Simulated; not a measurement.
# Co2Sb2S2, a composed functional: a self-consistent calculation at fixed positions

Program: an electronic-structure code (development build), plane waves with its own PAW datasets. The cell is strained, with displaced atoms. It was generated, and needn't be a real material.

## Input

Lengths are in Å, energies in eV and positions fractional. Keys for the starting density, mixing and convergence are left out.

```yaml
crystal:
  lattice:
    - [5.027203, 0.026642, -0.003147]
    - [0.031994, 5.901561, -0.015854]
    - [-0.00233, -0.009775, 3.671537]
  atoms:
    - { symbol: Co, position: [0.304442, 0.975919, 0.993215], spin: 3.0 }
    - { symbol: Co, position: [0.71082, 0.493512, 0.501753], spin: 3.0 }
    - { symbol: Sb, position: [0.047611, 0.369263, 0.029032] }
    - { symbol: Sb, position: [0.94518, 0.858106, 0.527638] }
    - { symbol: S, position: [0.467474, 0.63505, 0.963921] }
    - { symbol: S, position: [0.50555, 0.138438, 0.458209] }
kpoints:
  mp_grid: { grid: [4, 3, 5], shift: [0, 0, 0] }
magnetization:
  spin_polarized: true
scf:
  occupations: { method: gaussian, width: 0.0469 }
hamiltonian:
  pseudopotentials: { kind: paw }
  xc:
    exchange: pbe
    correlation: pbe
    exx: { coeff: 0.456, omega: 0.335 }
basis:
  ecutwfc: 420
```

## Result

- Free energy: -25038.4823 eV per cell, -4173.0804 eV per atom (its zero depends on the PAW datasets)
- Energy extrapolated to zero smearing: -25038.4818 eV per cell
- Valence electrons: 76
- k-points at the start of the run: 31
- Spin: collinear
- Total spin moment of the cell: about 4.4 μB

Electrons near each atom are the smooth valence density's integral over a sphere (radii in Å: Co 1.39, Sb 1.40, S 1.32). The spheres may overlap, only waves up to 11 Å⁻¹ are summed, and the values aren't ionic charges. The spin moments are the program's own, from other spheres that don't overlap.

| Atom | Electrons | Spin moment, μB |
|---|---|---|
| Co 1 | 16.82 | 2.35 |
| Co 2 | 16.77 | 2.31 |
| Sb 3 | 13.12 | -0.12 |
| Sb 4 | 13.13 | -0.08 |
| S 5 | 5.58 | 0.05 |
| S 6 | 5.49 | 0.05 |

Long-wave Fourier components of the smooth valence density, as its integral over the cell times exp(-iG·r), in electrons:

| h k l | d, Å | Re | Im |
|---|---|---|---|
| 0 1 0 | 5.901 | -0.92 | 2.22 |
| 1 0 0 | 5.027 | 5.30 | 0.20 |
| 1 1 0 | 3.847 | -3.76 | -21.7 |
| 1 -1 0 | 3.807 | 0.04 | -21.4 |
| 0 0 1 | 3.671 | -0.03 | 0.53 |
| 0 1 -1 | 3.125 | 13.7 | -8.63 |
| 0 1 1 | 3.110 | 6.61 | -5.38 |
| 1 0 -1 | 2.967 | -0.56 | -29.7 |
| 1 0 1 | 2.963 | -1.43 | -30.1 |
| 0 2 0 | 2.951 | 20.9 | 16.9 |
| 1 1 -1 | 2.662 | -11.2 | -16.6 |
| 1 1 1 | 2.650 | -12.6 | -11.9 |
| 1 -1 1 | 2.646 | -13.8 | 17.6 |
| 1 -1 -1 | 2.639 | -17.3 | 13.1 |

This state isn't known to be the ground state.
